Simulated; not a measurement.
# Sm2In6, r2SCAN: a self-consistent calculation at fixed positions

Program: an electronic-structure code (development build), plane waves with its own PAW datasets. The cell matches entry 1539321 of the Crystallography Open Database, at 1.014 times its volume per atom.

## Input

Lengths are in Å, energies in eV and positions fractional. Keys for the starting density, mixing and convergence are left out.

```yaml
crystal:
  lattice:
    - [9.28128854, 0.0, 0.0]
    - [0.0, 4.64064427, 0.0]
    - [0.0, 0.0, 4.64064427]
  atoms:
    - { symbol: Sm, position: [0.0, 0.0, 0.0], spin: 5.0 }
    - { symbol: Sm, position: [0.5, 0.0, 0.0], spin: -5.0 }
    - { symbol: In, position: [0.0, 0.5, 0.5] }
    - { symbol: In, position: [0.5, 0.5, 0.5] }
    - { symbol: In, position: [0.25, 0.0, 0.5] }
    - { symbol: In, position: [0.75, 0.0, 0.5] }
    - { symbol: In, position: [0.25, 0.5, 0.0] }
    - { symbol: In, position: [0.75, 0.5, 0.0] }
kpoints:
  mp_grid: { grid: [2, 4, 4], shift: [0.0, 0.5, 0.5] }
magnetization:
  spin_polarized: true
scf:
  occupations: { method: fermi_dirac, width: 0.073 }
hamiltonian:
  pseudopotentials: { kind: paw }
  xc: r2scan
basis:
  ecutwfc: 500
```

## Result

- Free energy: -50191.3934 eV per cell, -6273.9242 eV per atom (its zero depends on the PAW datasets)
- Energy extrapolated to zero smearing: -50191.3225 eV per cell
- Valence electrons: 110
- k-points at the start of the run: 16 (the crystal's symmetry wasn't imposed)
- Spin: collinear
- Total spin moment of the cell: about 0.0 μB

Electrons near each atom are the smooth valence density's integral over a sphere (radii in Å: Sm 1.40, In 1.40). The spheres may overlap, only waves up to 11 Å⁻¹ are summed, and the values aren't ionic charges. The spin moments are the program's own, from other spheres that don't overlap.

| Atom | Electrons | Spin moment, μB |
|---|---|---|
| Sm 1 | 13.79 | 5.62 |
| Sm 2 | 13.79 | -5.62 |
| In 3 | 11.47 | 0.02 |
| In 4 | 11.47 | -0.02 |
| In 5 | 11.47 | 0.00 |
| In 6 | 11.47 | 0.00 |
| In 7 | 11.47 | 0.00 |
| In 8 | 11.47 | 0.00 |

Long-wave Fourier components of the smooth valence density, as its integral over the cell times exp(-iG·r), in electrons:

| h k l | d, Å | Re | Im |
|---|---|---|---|
| 0 0 1 | 4.641 | 3.79 | 0.00 |
| 0 1 0 | 4.641 | 3.79 | 0.00 |
| 2 0 0 | 4.641 | 3.81 | 0.00 |
| 0 1 1 | 3.281 | 2.46 | 0.00 |
| 0 1 -1 | 3.281 | 2.42 | 0.00 |
| 2 0 1 | 3.281 | 2.46 | 0.00 |
| 2 0 -1 | 3.281 | 2.46 | 0.00 |
| 2 1 0 | 3.281 | 2.46 | 0.00 |
| 2 -1 0 | 3.281 | 2.46 | 0.00 |
| 2 1 1 | 2.679 | 56.0 | 0.00 |
| 2 1 -1 | 2.679 | 56.0 | 0.00 |
| 2 -1 1 | 2.679 | 56.0 | 0.00 |
| 2 -1 -1 | 2.679 | 56.0 | 0.00 |
| 0 0 2 | 2.320 | 47.5 | 0.00 |

This state isn't known to be the ground state. An open f shell has many self-consistent states, and a run often ends in a higher one.
